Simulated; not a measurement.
# SrHg2, a composed functional: a self-consistent calculation at fixed positions

Program: an electronic-structure code (development build), plane waves with its own PAW datasets. The cell is a known structure type with other elements put in, at an estimated volume. It was generated, and needn't be a real material.

## Input

Lengths are in Å, energies in eV and positions fractional. Keys for the starting density, mixing and convergence are left out.

```yaml
crystal:
  lattice:
    - [2.450148, 4.243777, 0.0]
    - [-2.450148, 4.243777, 0.0]
    - [0.0, 0.0, 3.597636]
  atoms:
    - { symbol: Sr, position: [0.0, 0.0, 0.0] }
    - { symbol: Hg, position: [0.3333, 0.3334, 0.5] }
    - { symbol: Hg, position: [0.6666, 0.6667, 0.5] }
kpoints:
  mp_grid: { grid: [4, 4, 5], shift: [0.0, 0.0, 0.0] }
magnetization:
  spin_polarized: false
scf:
  occupations: { method: fermi_dirac }
  lower_state_search: "off"
hamiltonian:
  pseudopotentials: { kind: paw }
  xc: { exchange: { slater: 0.77, rpbe: 0.23 }, correlation: pbe }
basis:
  ecutwfc: 420
```

## Result

- Free energy: -30477.5644 eV per cell, -10159.1881 eV per atom (its zero depends on the PAW datasets)
- Energy extrapolated to zero smearing: -30477.5288 eV per cell
- Valence electrons: 50
- k-points at the start of the run: 21
- Spin: not polarised

Electrons near each atom are the smooth valence density's integral over a sphere (radii in Å: Sr 1.40, Hg 1.40). The spheres may overlap, only waves up to 11 Å⁻¹ are summed, and the values aren't ionic charges.

| Atom | Electrons |
|---|---|
| Sr 1 | 8.06 |
| Hg 2 | 18.66 |
| Hg 3 | 18.66 |

Long-wave Fourier components of the smooth valence density, as the integral over the cell of the density times exp(-iG·r), in electrons:

| h k l | d, Å | Re | Im |
|---|---|---|---|
| 0 1 0 | 4.244 | -9.19 | 0.00 |
| 1 0 0 | 4.244 | -9.19 | 0.00 |
| 1 1 0 | 4.244 | -9.18 | 0.00 |
| 0 0 1 | 3.598 | -22.9 | 0.00 |
| 0 1 1 | 2.744 | 15.6 | 0.00 |
| 0 1 -1 | 2.744 | 15.6 | 0.00 |
| 1 0 1 | 2.744 | 15.6 | 0.00 |
| 1 0 -1 | 2.744 | 15.6 | 0.00 |
| 1 1 1 | 2.744 | 15.6 | 0.00 |
| 1 1 -1 | 2.744 | 15.6 | 0.00 |
| 1 -1 0 | 2.450 | 23.7 | 0.01 |
| 1 2 0 | 2.450 | 23.7 | -0.01 |
| 2 1 0 | 2.450 | 23.7 | 0.01 |
| 0 2 0 | 2.122 | -5.76 | 0.01 |

This state isn't known to be the ground state.
